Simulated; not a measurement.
# O8P2Te2, a composed functional: a self-consistent calculation at fixed positions

Program: an electronic-structure code (development build), plane waves with its own PAW datasets. The cell is a known structure type with other elements put in, then strained and with its atoms displaced. It was generated, and needn't be a real material.

## Input

Lengths are in Å, energies in eV and positions fractional. Keys for the starting density, mixing and convergence are left out.

```yaml
crystal:
  lattice:
    - [2.587571, 3.95374, 0.038225]
    - [2.657157, -4.000787, -0.031901]
    - [-0.008063, -0.060444, -7.074274]
  atoms:
    - { symbol: O, position: [0.687086, 0.759842, 0.747636] }
    - { symbol: O, position: [0.254875, 0.232687, 0.23442] }
    - { symbol: O, position: [0.738704, 0.676197, 0.248401] }
    - { symbol: O, position: [0.201003, 0.22645, 0.765704] }
    - { symbol: P, position: [0.337867, 0.613805, 0.747292] }
    - { symbol: P, position: [0.582061, 0.380645, 0.253765] }
    - { symbol: Te, position: [0.019252, 0.993267, 0.027038] }
    - { symbol: Te, position: [0.005769, 0.975342, 0.508482] }
    - { symbol: O, position: [0.294402, 0.788265, 0.9437] }
    - { symbol: O, position: [0.730125, 0.2232, 0.433711] }
    - { symbol: O, position: [0.777436, 0.260155, 0.057779] }
    - { symbol: O, position: [0.194696, 0.761581, 0.572728] }
kpoints:
  mp_grid: { grid: [4, 4, 3], shift: [0.5, 0.5, 0.5] }
magnetization:
  spin_polarized: false
scf:
  occupations: { method: fermi_dirac, width: 0.0142 }
  lower_state_search: "off"
hamiltonian:
  pseudopotentials: { kind: paw }
  xc: { exchange: r2scan, correlation: pbe }
basis:
  ecutwfc: 500
```

## Result

- Free energy: -20042.4405 eV per cell, -1670.2034 eV per atom (its zero depends on the PAW datasets)
- Energy extrapolated to zero smearing: -20042.4390 eV per cell
- Valence electrons: 90
- k-points at the start of the run: 24
- Spin: not polarised

Electrons near each atom are the smooth valence density's integral over a sphere (radii in Å: O 0.95, P 1.39, Te 1.40). The spheres may overlap, only waves up to 11 Å⁻¹ are summed, and the values aren't ionic charges.

| Atom | Electrons |
|---|---|
| O 1 | 5.96 |
| O 2 | 6.17 |
| O 3 | 6.24 |
| O 4 | 5.81 |
| P 5 | 7.74 |
| P 6 | 9.68 |
| Te 7 | 14.39 |
| Te 8 | 14.95 |
| O 9 | 5.85 |
| O 10 | 5.78 |
| O 11 | 5.73 |
| O 12 | 6.13 |

Long-wave Fourier components of the smooth valence density, as its integral over the cell times exp(-iG·r), in electrons:

| h k l | d, Å | Re | Im |
|---|---|---|---|
| 0 0 1 | 7.073 | 1.08 | -1.47 |
| 0 1 0 | 4.414 | 20.9 | 1.56 |
| 1 0 0 | 4.343 | 19.1 | -2.11 |
| 1 -1 0 | 3.976 | 21.6 | -4.58 |
| 0 1 1 | 3.757 | -11.4 | -0.28 |
| 0 1 -1 | 3.732 | 11.0 | -3.96 |
| 1 0 -1 | 3.720 | -11.9 | -1.80 |
| 1 0 1 | 3.682 | 9.00 | -2.30 |
| 0 0 2 | 3.537 | 10.9 | -4.94 |
| 1 -1 -1 | 3.492 | 8.28 | 4.75 |
| 1 -1 1 | 3.441 | -8.17 | 0.34 |
| 0 1 2 | 2.770 | 21.9 | -0.81 |
| 1 0 -2 | 2.758 | 20.6 | 5.60 |
| 0 1 -2 | 2.750 | 18.7 | 4.08 |

This state isn't known to be the ground state.
